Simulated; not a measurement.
# Rh3W3Pb3Cl, r2SCAN +U: a self-consistent calculation at fixed positions

Program: an electronic-structure code (development build), plane waves with its own PAW datasets. The cell is a crystal's, with a point defect. It was generated, and needn't be a real material.

## Input

Lengths are in Å, energies in eV and positions fractional. Keys for the starting density, mixing and convergence are left out.

```yaml
crystal:
  lattice:
    - [7.03088, -0.081252, -0.032728]
    - [-3.585806, 6.099062, -0.056363]
    - [-0.019061, -0.048908, 4.057214]
  atoms:
    - { symbol: Rh, position: [0.247627, 0.976228, 0.986575] }
    - { symbol: Rh, position: [0.770729, 0.754221, 0.008386] }
    - { symbol: Rh, position: [0.990315, 0.228144, 0.033026] }
    - { symbol: W, position: [0.588931, 0.998961, 0.512748] }
    - { symbol: W, position: [0.386768, 0.412914, 0.492177] }
    - { symbol: W, position: [0.998989, 0.593465, 0.536543] }
    - { symbol: Pb, position: [0.988085, 0.01403, 0.49241] }
    - { symbol: Pb, position: [0.337367, 0.666448, 0.959501] }
    - { symbol: Pb, position: [0.678371, 0.339703, 0.022643] }
    - { symbol: Cl, position: [0.351947, 0.310869, 0.024867] }
kpoints:
  mp_grid: { grid: [3, 3, 5], shift: [0.5, 0.5, 0.0] }
magnetization:
  spin_polarized: false
scf:
  occupations: { method: cold, width: 0.0359 }
  lower_state_search: "off"
hamiltonian:
  pseudopotentials: { kind: paw }
  xc: r2scan
  hubbard:
    projectors: all-electron-ortho-atomic
    sites: [{ species: W, l: d, u: 3.78, j: 0.93 }]
basis:
  ecutwfc: 500
```

## Result

- Free energy: -87256.3626 eV per cell, -8725.6363 eV per atom (its zero depends on the PAW datasets)
- Energy extrapolated to zero smearing: -87256.3625 eV per cell
- Valence electrons: 142
- k-points at the start of the run: 23
- Spin: not polarised

Electrons near each atom are the smooth valence density's integral over a sphere (radii in Å: Rh 1.40, W 1.40, Pb 1.40, Cl 1.28). The spheres may overlap, only waves up to 11 Å⁻¹ are summed, and the values aren't ionic charges.

| Atom | Electrons |
|---|---|
| Rh 1 | 16.69 |
| Rh 2 | 16.39 |
| Rh 3 | 16.65 |
| W 4 | 12.15 |
| W 5 | 13.08 |
| W 6 | 12.12 |
| Pb 7 | 12.60 |
| Pb 8 | 12.48 |
| Pb 9 | 12.56 |
| Cl 10 | 7.73 |

Eigenvalues of the Hubbard occupation matrices (for one spin):

- W 4 5d: 0.36 0.38 0.44 0.64 0.74
- W 5 5d: 0.42 0.45 0.54 0.62 0.69
- W 6 5d: 0.32 0.43 0.45 0.57 0.78

Long-wave Fourier components of the smooth valence density, as its integral over the cell times exp(-iG·r), in electrons:

| h k l | d, Å | Re | Im |
|---|---|---|---|
| 1 -1 0 | 6.142 | 11.5 | 1.01 |
| 0 1 0 | 6.056 | 6.70 | -3.25 |
| 1 0 0 | 6.019 | 7.17 | -3.73 |
| 0 0 1 | 4.056 | 24.1 | 0.07 |
| 1 -2 0 | 3.537 | -2.99 | 0.71 |
| 2 -1 0 | 3.515 | 4.60 | 4.21 |
| 1 1 0 | 3.466 | 4.36 | -2.30 |
| 0 1 -1 | 3.409 | 7.44 | -0.43 |
| 1 0 -1 | 3.396 | -3.66 | 0.00 |
| 1 -1 1 | 3.391 | 4.77 | -9.83 |
| 1 -1 -1 | 3.379 | 2.38 | -0.01 |
| 0 1 1 | 3.333 | -5.84 | -1.32 |
| 1 0 1 | 3.332 | 3.43 | -2.86 |
| 2 -2 0 | 3.071 | 5.18 | 6.20 |

This state isn't known to be the ground state.
